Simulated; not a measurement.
# AgLi2F6, r2SCAN: a self-consistent calculation at fixed positions

Program: an electronic-structure code (development build), plane waves with its own PAW datasets. The cell is a known structure type with other elements put in, then strained and with its atoms displaced. It was generated, and needn't be a real material.

## Input

Lengths are in Å, energies in eV and positions fractional. Keys for the starting density, mixing and convergence are left out.

```yaml
crystal:
  lattice:
    - [2.535613, 4.308051, -0.023063]
    - [-2.52115, 4.299701, 0.024849]
    - [-0.044735, 0.000963, 4.636907]
  atoms:
    - { symbol: Ag, position: [0.999931, 0.98172, 0.997554] }
    - { symbol: Li, position: [0.331717, 0.342386, 0.499246] }
    - { symbol: Li, position: [0.671011, 0.651344, 0.481375] }
    - { symbol: F, position: [0.996339, 0.337909, 0.266614] }
    - { symbol: F, position: [0.670311, 0.023651, 0.259129] }
    - { symbol: F, position: [0.317605, 0.68913, 0.243498] }
    - { symbol: F, position: [0.660348, 0.3158, 0.747211] }
    - { symbol: F, position: [0.323114, 0.001459, 0.752999] }
    - { symbol: F, position: [0.98984, 0.674206, 0.745629] }
kpoints:
  mp_grid: { grid: [4, 4, 4], shift: [0.0, 0.0, 0.5] }
magnetization:
  spin_polarized: false
scf:
  occupations: { method: fermi_dirac, width: 0.0963 }
  lower_state_search: "off"
hamiltonian:
  pseudopotentials: { kind: paw }
  xc: r2scan
basis:
  ecutwfc: 500
```

## Result

- Free energy: -12872.4995 eV per cell, -1430.2777 eV per atom (its zero depends on the PAW datasets)
- Energy extrapolated to zero smearing: -12872.4177 eV per cell
- Valence electrons: 67
- k-points at the start of the run: 32
- Spin: not polarised

Electrons near each atom are the smooth valence density's integral over a sphere (radii in Å: Ag 1.40, Li 1.40, F 0.96). The spheres may overlap, only waves up to 11 Å⁻¹ are summed, and the values aren't ionic charges.

| Atom | Electrons |
|---|---|
| Ag 1 | 18.38 |
| Li 2 | 3.39 |
| Li 3 | 3.29 |
| F 4 | 6.66 |
| F 5 | 6.68 |
| F 6 | 6.71 |
| F 7 | 6.67 |
| F 8 | 6.65 |
| F 9 | 6.69 |

Long-wave Fourier components of the smooth valence density, as its integral over the cell times exp(-iG·r), in electrons:

| h k l | d, Å | Re | Im |
|---|---|---|---|
| 0 0 1 | 4.636 | 10.0 | 0.00 |
| 1 0 0 | 4.366 | 13.7 | 0.05 |
| 0 1 0 | 4.353 | 13.8 | 0.93 |
| 1 1 0 | 4.304 | 13.9 | 2.59 |
| 1 0 -1 | 3.205 | 13.8 | -0.52 |
| 0 1 1 | 3.200 | 14.9 | 2.85 |
| 1 1 1 | 3.155 | 14.1 | 1.02 |
| 1 1 -1 | 3.154 | 15.5 | 1.83 |
| 1 0 1 | 3.153 | 13.8 | -0.88 |
| 0 1 -1 | 3.147 | 14.8 | 1.63 |
| 1 -1 0 | 2.528 | -1.81 | -2.74 |
| 2 1 0 | 2.499 | -2.67 | 0.55 |
| 1 2 0 | 2.492 | 2.75 | 3.02 |
| 0 0 2 | 2.318 | -14.2 | 1.57 |

This state isn't known to be the ground state.
